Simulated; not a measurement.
# Ba2Ti2O6, r2SCAN: a self-consistent calculation at fixed positions

Program: an electronic-structure code (development build), plane waves with its own PAW datasets. The cell matches entry 9014230 of the Crystallography Open Database, at 1.017 times its volume per atom.

## Input

Lengths are in Å, energies in eV and positions fractional. Keys for the starting density, mixing and convergence are left out.

```yaml
crystal:
  lattice:
    - [4.03701087, 4.02574886, 0.0]
    - [0.02248381, 4.0369606, 4.0257388]
    - [4.03701087, 0.01121174, 4.0257388]
  atoms:
    - { symbol: Ba, position: [0.0, 0.0, 0.0] }
    - { symbol: Ba, position: [0.5, 0.5, 0.5] }
    - { symbol: Ti, position: [0.244, 0.244, 0.244] }
    - { symbol: Ti, position: [0.744, 0.744, 0.744] }
    - { symbol: O, position: [0.00185, 0.50975, 0.50975] }
    - { symbol: O, position: [0.50185, 0.00975, 0.00975] }
    - { symbol: O, position: [0.00975, 0.50185, 0.00975] }
    - { symbol: O, position: [0.50975, 0.00185, 0.50975] }
    - { symbol: O, position: [0.00975, 0.00975, 0.50185] }
    - { symbol: O, position: [0.50975, 0.50975, 0.00185] }
kpoints:
  mp_grid: { grid: [4, 4, 4], shift: [0.5, 0.5, 0.5] }
magnetization:
  spin_polarized: false
scf:
  occupations: { method: fermi_dirac }
hamiltonian:
  pseudopotentials: { kind: paw }
  xc: r2scan
basis:
  ecutwfc: 500
```

## Result

- Free energy: -20367.6675 eV per cell, -2036.7668 eV per atom (its zero depends on the PAW datasets)
- Energy extrapolated to zero smearing: -20367.6675 eV per cell
- Valence electrons: 80
- k-points at the start of the run: 10
- Spin: not polarised

Electrons near each atom are the smooth valence density's integral over a sphere (radii in Å: Ba 1.40, Ti 1.40, O 0.95). The spheres may overlap, only waves up to 11 Å⁻¹ are summed, and the values aren't ionic charges.

| Atom | Electrons |
|---|---|
| Ba 1 | 7.43 |
| Ba 2 | 7.43 |
| Ti 3 | 11.77 |
| Ti 4 | 11.77 |
| O 5 | 5.74 |
| O 6 | 5.74 |
| O 7 | 5.74 |
| O 8 | 5.74 |
| O 9 | 5.74 |
| O 10 | 5.74 |

Long-wave Fourier components of the smooth valence density, as its integral over the cell times exp(-iG·r), in electrons:

| h k l | d, Å | Re | Im |
|---|---|---|---|
| 1 0 1 | 4.026 | -17.0 | -1.10 |
| 0 1 1 | 4.026 | -17.0 | -1.10 |
| 1 1 0 | 4.026 | -17.0 | -1.10 |
| 1 1 2 | 2.851 | 11.2 | 4.30 |
| 2 1 1 | 2.851 | 11.2 | 4.30 |
| 1 2 1 | 2.851 | 11.2 | 4.30 |
| 1 -1 0 | 2.843 | 11.1 | 0.00 |
| 1 0 -1 | 2.843 | 11.1 | 0.00 |
| 0 1 -1 | 2.843 | 11.1 | 0.00 |
| 2 2 2 | 2.331 | 13.9 | -8.56 |
| 0 2 0 | 2.322 | 14.2 | -2.86 |
| 2 0 0 | 2.322 | 14.2 | -2.86 |
| 0 0 2 | 2.322 | 14.2 | -2.86 |
| 2 0 2 | 2.013 | 29.6 | -1.90 |

This state isn't known to be the ground state.
